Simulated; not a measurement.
# Pb2Ti2O6, r2SCAN +U: a self-consistent calculation at fixed positions

Program: an electronic-structure code (development build), plane waves with its own PAW datasets. The cell matches entry 2107530 of the Crystallography Open Database, at 1.046 times its volume per atom.

## Input

Lengths are in Å, energies in eV and positions fractional. Keys for the starting density, mixing and convergence are left out.

```yaml
crystal:
  lattice:
    - [4.02315675, 0.0, 0.0]
    - [0.0, 4.02315675, 0.0]
    - [0.0, 0.0, 8.0463135]
  atoms:
    - { symbol: Pb, position: [0.0, 0.0, 0.0] }
    - { symbol: Pb, position: [0.0, 0.0, 0.5] }
    - { symbol: Ti, position: [0.5, 0.5, 0.25] }
    - { symbol: Ti, position: [0.5, 0.5, 0.75] }
    - { symbol: O, position: [0.0, 0.5, 0.25] }
    - { symbol: O, position: [0.0, 0.5, 0.75] }
    - { symbol: O, position: [0.5, 0.0, 0.25] }
    - { symbol: O, position: [0.5, 0.0, 0.75] }
    - { symbol: O, position: [0.5, 0.5, 0.0] }
    - { symbol: O, position: [0.5, 0.5, 0.5] }
kpoints:
  mp_grid: { grid: [5, 5, 3], shift: [0.5, 0.5, 0.0] }
magnetization:
  spin_polarized: false
scf:
  occupations: { method: fermi_dirac }
hamiltonian:
  pseudopotentials: { kind: paw }
  xc: r2scan
  hubbard:
    projectors: all-electron-ortho-atomic
    sites: [{ species: Ti, l: d, u: 5.13, j: 0.73 }]
basis:
  ecutwfc: 500
```

## Result

- Free energy: -32264.0902 eV per cell, -3226.4090 eV per atom (its zero depends on the PAW datasets)
- Energy extrapolated to zero smearing: -32264.0902 eV per cell
- Valence electrons: 88
- k-points at the start of the run: 12
- Spin: not polarised

Electrons near each atom are the smooth valence density's integral over a sphere (radii in Å: Pb 1.40, Ti 1.40, O 0.95). The spheres may overlap, only waves up to 11 Å⁻¹ are summed, and the values aren't ionic charges.

| Atom | Electrons |
|---|---|
| Pb 1 | 11.74 |
| Pb 2 | 11.74 |
| Ti 3 | 11.39 |
| Ti 4 | 11.39 |
| O 5 | 5.71 |
| O 6 | 5.71 |
| O 7 | 5.71 |
| O 8 | 5.71 |
| O 9 | 5.71 |
| O 10 | 5.71 |

Eigenvalues of the Hubbard occupation matrices (for one spin):

- Ti 3 3d: 0.14 0.14 0.14 0.28 0.28
- Ti 4 3d: 0.14 0.14 0.14 0.28 0.28

Long-wave Fourier components of the smooth valence density, as its integral over the cell times exp(-iG·r), in electrons:

| h k l | d, Å | Re | Im |
|---|---|---|---|
| 0 0 2 | 4.023 | -8.54 | 0.00 |
| 0 1 0 | 4.023 | -8.54 | 0.00 |
| 1 0 0 | 4.023 | -8.54 | 0.00 |
| 0 1 2 | 2.845 | 18.8 | 0.00 |
| 0 1 -2 | 2.845 | 18.8 | 0.00 |
| 1 0 2 | 2.845 | 18.8 | 0.00 |
| 1 0 -2 | 2.845 | 18.8 | 0.00 |
| 1 1 0 | 2.845 | 18.8 | 0.00 |
| 1 -1 0 | 2.845 | 18.8 | 0.00 |
| 1 1 2 | 2.323 | 21.8 | 0.00 |
| 1 1 -2 | 2.323 | 21.8 | 0.00 |
| 1 -1 2 | 2.323 | 21.8 | 0.00 |
| 1 -1 -2 | 2.323 | 21.8 | 0.00 |
| 0 0 4 | 2.012 | 36.7 | 0.00 |

This state isn't known to be the ground state.
